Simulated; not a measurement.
# In2Fe2O6, r2SCAN: a self-consistent calculation at fixed positions

Program: an electronic-structure code (development build), plane waves with its own PAW datasets. The cell is a slab in vacuum. It was generated, and needn't be a real material.

## Input

Lengths are in Å, energies in eV and positions fractional. Keys for the starting density, mixing and convergence are left out.

```yaml
crystal:
  lattice:
    - [11.976383, 0.0, 0.0]
    - [-0.041945, 3.267731, 0.0]
    - [0.0, 0.0, 9.903794]
  atoms:
    - { symbol: In, position: [0.98425, 0.236847, 0.142364], spin: 0.0 }
    - { symbol: In, position: [0.499407, 0.240218, 0.144385], spin: 0.0 }
    - { symbol: Fe, position: [0.247634, 0.762409, 0.24478], spin: 4.0 }
    - { symbol: Fe, position: [0.76121, 0.759678, 0.053181], spin: -4.0 }
    - { symbol: O, position: [0.077661, 0.712317, 0.250405], spin: 0.0 }
    - { symbol: O, position: [0.586326, 0.756369, 0.052409], spin: 0.0 }
    - { symbol: O, position: [0.415319, 0.721883, 0.243209], spin: 0.0 }
    - { symbol: O, position: [0.911583, 0.752236, 0.040219], spin: 0.0 }
    - { symbol: O, position: [0.245702, 0.254924, 0.142699], spin: 0.0 }
    - { symbol: O, position: [0.741622, 0.251987, 0.131133], spin: 0.0 }
kpoints:
  mp_grid: { grid: [2, 6, 1], shift: [0.0, 0.5, 0.0] }
magnetization:
  spin_polarized: true
scf:
  occupations: { method: fermi_dirac }
hamiltonian:
  pseudopotentials: { kind: paw }
  xc: r2scan
basis:
  ecutwfc: 500
```

## Result

- Free energy: -23601.8069 eV per cell, -2360.1807 eV per atom (its zero depends on the PAW datasets)
- Energy extrapolated to zero smearing: -23601.7867 eV per cell
- Valence electrons: 94
- k-points at the start of the run: 6
- Spin: collinear
- Total spin moment of the cell: about 1.9 μB

Electrons near each atom are the smooth valence density's integral over a sphere (radii in Å: In 1.40, Fe 1.40, O 0.95). The spheres may overlap, only waves up to 11 Å⁻¹ are summed, and the values aren't ionic charges. The spin moments are the program's own, from other spheres that don't overlap.

| Atom | Electrons | Spin moment, μB |
|---|---|---|
| In 1 | 11.38 | 0.00 |
| In 2 | 11.42 | 0.00 |
| Fe 3 | 15.54 | 3.67 |
| Fe 4 | 16.41 | -2.53 |
| O 5 | 5.59 | 0.09 |
| O 6 | 5.62 | 0.04 |
| O 7 | 5.65 | 0.12 |
| O 8 | 5.74 | -0.04 |
| O 9 | 5.63 | 0.44 |
| O 10 | 5.69 | -0.08 |

Long-wave Fourier components of the smooth valence density, as its integral over the cell times exp(-iG·r), in electrons:

| h k l | d, Å | Re | Im |
|---|---|---|---|
| 1 0 0 | 11.975 | 1.15 | 1.55 |
| 0 0 1 | 9.904 | 49.2 | -63.4 |
| 1 0 1 | 7.632 | -12.6 | 20.1 |
| 1 0 -1 | 7.632 | 14.1 | 20.2 |
| 2 0 0 | 5.988 | -7.02 | 3.13 |
| 2 0 1 | 5.124 | -2.13 | 6.23 |
| 2 0 -1 | 5.124 | -4.32 | -0.50 |
| 0 0 2 | 4.952 | -11.1 | -46.5 |
| 1 0 2 | 4.576 | 12.1 | 34.9 |
| 1 0 -2 | 4.576 | -10.2 | 33.8 |
| 3 0 0 | 3.992 | -2.77 | 2.69 |
| 2 0 2 | 3.816 | 0.62 | 0.55 |
| 2 0 -2 | 3.816 | -3.16 | 2.72 |
| 3 0 1 | 3.702 | 0.40 | 0.95 |

This state isn't known to be the ground state.
